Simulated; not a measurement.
# S2Cu, r2SCAN with spin-orbit coupling: a self-consistent calculation at fixed positions

Program: an electronic-structure code (development build), plane waves with its own PAW datasets. The cell is a known structure type with other elements put in, at an estimated volume. It was generated, and needn't be a real material.

## Input

Lengths are in Å, energies in eV and positions fractional. Keys for the starting density, mixing and convergence are left out.

```yaml
crystal:
  lattice:
    - [3.334672, 0.0, 0.0]
    - [-1.667336, 2.887912, 0.0]
    - [0.0, 0.0, 5.565932]
  atoms:
    - { symbol: S, position: [0.3333, 0.6667, 0.25] }
    - { symbol: S, position: [0.6667, 0.3333, 0.75] }
    - { symbol: Cu, position: [0.0, 0.0, 0.0], spin: 1, spin_axis: [0.0, 0.0, 1.0] }
kpoints:
  mp_grid: { grid: [6, 6, 3], shift: [0.0, 0.0, 0.0] }
magnetization:
  noncollinear: true
  spin_orbit: true
scf:
  occupations: { method: fermi_dirac }
hamiltonian:
  pseudopotentials: { kind: paw_fr }
  xc: r2scan
basis:
  ecutwfc: 500
```

## Result

- Free energy: -8439.8900 eV per cell, -2813.2967 eV per atom (its zero depends on the PAW datasets)
- Energy extrapolated to zero smearing: -8439.8415 eV per cell
- Valence electrons: 31
- k-points at the start of the run: 34
- Spin: spinor wavefunctions, with every site's spin moment under 0.01 μB

Electrons near each atom are the smooth valence density's integral over a sphere (radii in Å: S 1.32, Cu 1.40). The spheres may overlap, only waves up to 11 Å⁻¹ are summed, and the values aren't ionic charges.

| Atom | Electrons |
|---|---|
| S 1 | 5.15 |
| S 2 | 5.15 |
| Cu 3 | 18.77 |

Long-wave Fourier components of the smooth valence density, as the integral over the cell of the density times exp(-iG·r), in electrons:

| h k l | d, Å | Re | Im |
|---|---|---|---|
| 0 0 1 | 5.566 | 17.3 | 0.00 |
| 0 1 0 | 2.888 | 11.9 | 0.00 |
| 1 0 0 | 2.888 | 11.9 | 0.00 |
| 1 -1 0 | 2.888 | 11.9 | 0.00 |
| 0 0 2 | 2.783 | 9.56 | 0.00 |
| 0 1 1 | 2.563 | 16.5 | 0.00 |
| 0 1 -1 | 2.563 | 10.2 | 0.00 |
| 1 0 1 | 2.563 | 10.2 | 0.00 |
| 1 0 -1 | 2.563 | 16.5 | 0.00 |
| 1 -1 1 | 2.563 | 16.5 | 0.00 |
| 1 -1 -1 | 2.563 | 10.2 | 0.00 |
| 0 1 2 | 2.004 | 12.2 | 0.00 |
| 0 1 -2 | 2.004 | 12.1 | 0.00 |
| 1 0 2 | 2.004 | 12.1 | 0.00 |

This state isn't known to be the ground state.
